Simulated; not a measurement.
# EuCo2P2, PBE: a self-consistent calculation at fixed positions

Program: an electronic-structure code (development build), plane waves with its own PAW datasets. The cell is a known structure type with other elements put in, then strained and with its atoms displaced. It was generated, and needn't be a real material.

## Input

Lengths are in Å, energies in eV and positions fractional. Keys for the starting density, mixing and convergence are left out.

```yaml
crystal:
  lattice:
    - [0.035697, 3.751755, 0.071094]
    - [3.828652, 0.035697, -0.018306]
    - [1.958993, 1.789573, -5.497107]
  atoms:
    - { symbol: Eu, position: [0.077552, 0.890464, 0.017574] }
    - { symbol: Co, position: [0.722025, 0.269938, 0.496249] }
    - { symbol: Co, position: [0.238569, 0.819972, 0.462387] }
    - { symbol: P, position: [0.424528, 0.458114, 0.231159] }
    - { symbol: P, position: [0.65484, 0.681747, 0.727779] }
kpoints:
  mp_grid: { grid: [5, 5, 3], shift: [0.0, 0.0, 0.0] }
magnetization:
  spin_polarized: false
scf:
  occupations: { method: fermi_dirac }
  lower_state_search: "off"
hamiltonian:
  pseudopotentials: { kind: paw }
  xc: pbe
basis:
  ecutwfc: 420
```

## Result

- Free energy: -20526.5838 eV per cell, -4105.3168 eV per atom (its zero depends on the PAW datasets)
- Energy extrapolated to zero smearing: -20526.1925 eV per cell
- Valence electrons: 61
- k-points at the start of the run: 38
- Spin: not polarised

Electrons near each atom are the smooth valence density's integral over a sphere (radii in Å: Eu 1.40, Co 1.39, P 1.39). The spheres may overlap, only waves up to 11 Å⁻¹ are summed, and the values aren't ionic charges.

| Atom | Electrons |
|---|---|
| Eu 1 | 15.05 |
| Co 2 | 17.05 |
| Co 3 | 16.97 |
| P 4 | 5.15 |
| P 5 | 4.82 |

Long-wave Fourier components of the smooth valence density, as its integral over the cell times exp(-iG·r), in electrons:

| h k l | d, Å | Re | Im |
|---|---|---|---|
| 0 0 1 | 5.520 | -16.6 | -5.55 |
| 0 1 1 | 3.628 | 4.98 | 7.47 |
| 0 1 0 | 3.605 | 9.29 | 7.63 |
| 1 0 0 | 3.592 | 4.82 | -4.57 |
| 1 0 1 | 3.510 | 4.50 | -6.23 |
| 0 0 2 | 2.760 | 28.4 | 3.31 |
| 1 1 1 | 2.704 | -12.7 | -0.06 |
| 1 0 -1 | 2.678 | 13.4 | -3.88 |
| 0 1 2 | 2.667 | 8.36 | 3.57 |
| 1 -1 0 | 2.653 | -15.8 | -16.6 |
| 0 1 -1 | 2.640 | 1.60 | 7.68 |
| 1 0 2 | 2.578 | 11.4 | -3.97 |
| 1 1 0 | 2.448 | 29.4 | -2.03 |
| 1 -1 -1 | 2.424 | 25.0 | -0.60 |

This state isn't known to be the ground state.
